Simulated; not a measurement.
# KFe2Sb2, r2SCAN +U with spin-orbit coupling: a self-consistent calculation at fixed positions

Program: an electronic-structure code (development build), plane waves with its own PAW datasets. The cell is a known structure type with other elements put in, then strained and with its atoms displaced. It was generated, and needn't be a real material.

## Input

Lengths are in Å, energies in eV and positions fractional. Keys for the starting density, mixing and convergence are left out.

```yaml
crystal:
  lattice:
    - [-0.007201, 4.203413, 0.014938]
    - [4.218669, -0.007201, 0.034374]
    - [2.04313, 2.070901, -7.651834]
  atoms:
    - { symbol: K, position: [0.04187, 0.058676, 0.015221] }
    - { symbol: Fe, position: [0.758616, 0.282712, 0.511968], spin: 4, spin_axis: [0.24958, 0.25298, -0.93473] }
    - { symbol: Fe, position: [0.213949, 0.766331, 0.479948], spin: -4, spin_axis: [0.24958, 0.25298, -0.93473] }
    - { symbol: Sb, position: [0.327043, 0.318312, 0.262801] }
    - { symbol: Sb, position: [0.601744, 0.621245, 0.738942] }
kpoints:
  mp_grid: { grid: [5, 5, 3], shift: [0.0, 0.5, 0.0] }
magnetization:
  noncollinear: true
  spin_orbit: true
scf:
  occupations: { method: cold, width: 0.0303 }
hamiltonian:
  pseudopotentials: { kind: paw_fr }
  xc: r2scan
  hubbard:
    projectors: all-electron-ortho-atomic
    sites: [{ species: Fe, l: d, u_eff: 1.45 }]
basis:
  ecutwfc: 500
```

## Result

- Free energy: -23486.0476 eV per cell, -4697.2095 eV per atom (its zero depends on the PAW datasets)
- Energy extrapolated to zero smearing: -23486.0474 eV per cell
- Valence electrons: 71
- k-points at the start of the run: 75
- Spin: spinor wavefunctions
- Total spin moment of the cell: about (0.0, 0.0, 0.0) μB

Electrons near each atom are the smooth valence density's integral over a sphere (radii in Å: K 1.40, Fe 1.40, Sb 1.40). The spheres may overlap, only waves up to 11 Å⁻¹ are summed, and the values aren't ionic charges. The spin moments are the program's own, under a smooth weight round each atom that overlaps its neighbours', so an atom can show some of a neighbour's spin and they needn't add up to the total.

| Atom | Electrons | Spin moment (x, y, z), μB |
|---|---|---|
| K 1 | 7.87 | 0.00, 0.00, 0.00 |
| Fe 2 | 15.16 | 0.78, 0.79, -2.92 |
| Fe 3 | 15.17 | -0.79, -0.80, 2.95 |
| Sb 4 | 13.25 | 0.00, 0.00, 0.00 |
| Sb 5 | 13.16 | 0.00, 0.00, 0.00 |

Eigenvalues of the Hubbard occupation matrices (spin and orbital together):

- Fe 2 3d: 0.07 0.10 0.15 0.42 0.83 0.95 0.98 0.99 0.99 0.99
- Fe 3 3d: 0.06 0.10 0.18 0.38 0.82 0.96 0.98 0.99 0.99 0.99

Long-wave Fourier components of the smooth valence density, as its integral over the cell times exp(-iG·r), in electrons:

| h k l | d, Å | Re | Im |
|---|---|---|---|
| 0 0 1 | 7.676 | -24.0 | -1.51 |
| 0 1 0 | 4.085 | -8.06 | -4.50 |
| 1 0 0 | 4.061 | -4.26 | -4.52 |
| 0 1 1 | 4.051 | -7.11 | -6.41 |
| 1 0 1 | 4.047 | -15.6 | -6.27 |
| 0 0 2 | 3.838 | 9.78 | 0.34 |
| 0 1 -1 | 3.281 | 20.1 | 1.93 |
| 1 0 -1 | 3.259 | 19.2 | 2.49 |
| 1 0 2 | 3.237 | 26.7 | 1.77 |
| 0 1 2 | 3.229 | 11.5 | 0.14 |
| 1 -1 0 | 2.983 | 0.79 | -4.25 |
| 1 1 1 | 2.972 | -1.79 | 4.56 |
| 1 1 0 | 2.787 | 21.3 | -5.85 |
| 1 -1 1 | 2.786 | 22.6 | 5.61 |

This state isn't known to be the ground state.
